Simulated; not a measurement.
# As4Pr2, r2SCAN: a self-consistent calculation at fixed positions

Program: an electronic-structure code (development build), plane waves with its own PAW datasets. The cell is a known structure type with other elements put in, at an estimated volume. It was generated, and needn't be a real material.

## Input

Lengths are in Å, energies in eV and positions fractional. Keys for the starting density, mixing and convergence are left out.

```yaml
crystal:
  lattice:
    - [0.0, 3.68693, 0.0]
    - [5.099873, -1.843465, 0.0]
    - [-0.92249, 1.843465, -7.395541]
  atoms:
    - { symbol: As, position: [0.2069, 0.2541, 0.9743] }
    - { symbol: As, position: [0.9271, 0.7459, 0.0257] }
    - { symbol: Pr, position: [0.8444, 0.3844, 0.6956] }
    - { symbol: Pr, position: [0.1556, 0.6156, 0.3044] }
    - { symbol: As, position: [0.5828, 0.7968, 0.6072] }
    - { symbol: As, position: [0.3932, 0.2032, 0.3928] }
kpoints:
  mp_grid: { grid: [5, 4, 3], shift: [0.0, 0.5, 0.5] }
magnetization:
  spin_polarized: false
scf:
  occupations: { method: fermi_dirac }
  lower_state_search: standard
hamiltonian:
  pseudopotentials: { kind: paw }
  xc: r2scan
basis:
  ecutwfc: 500
```

## Result

- Free energy: -33357.0372 eV per cell, -5559.5062 eV per atom (its zero depends on the PAW datasets)
- Energy extrapolated to zero smearing: -33356.8156 eV per cell
- Valence electrons: 86
- k-points at the start of the run: 30
- Spin: not polarised

Electrons near each atom are the smooth valence density's integral over a sphere (radii in Å: As 1.40, Pr 1.40). The spheres may overlap, only waves up to 11 Å⁻¹ are summed, and the values aren't ionic charges.

| Atom | Electrons |
|---|---|
| As 1 | 14.02 |
| As 2 | 14.02 |
| Pr 3 | 10.54 |
| Pr 4 | 10.54 |
| As 5 | 14.12 |
| As 6 | 14.12 |

Long-wave Fourier components of the smooth valence density, as its integral over the cell times exp(-iG·r), in electrons:

| h k l | d, Å | Re | Im |
|---|---|---|---|
| 0 0 1 | 7.396 | -1.72 | 0.00 |
| 0 1 0 | 5.061 | -7.08 | 0.00 |
| 0 1 -1 | 4.441 | -1.77 | 0.00 |
| 0 1 1 | 3.955 | -2.81 | 0.00 |
| 0 0 2 | 3.698 | 15.4 | 0.00 |
| 1 0 0 | 3.405 | 1.94 | -7.04 |
| 1 -1 1 | 3.405 | 1.94 | -7.03 |
| 1 0 1 | 3.342 | 8.78 | -6.14 |
| 1 -1 0 | 3.342 | 8.77 | -6.14 |
| 0 1 -2 | 3.179 | -13.4 | 0.00 |
| 1 0 -1 | 2.893 | 34.8 | -2.50 |
| 1 -1 2 | 2.893 | 34.8 | -2.50 |
| 0 1 2 | 2.824 | 26.5 | 0.00 |
| 1 0 2 | 2.780 | 22.5 | -6.13 |

This state isn't known to be the ground state.
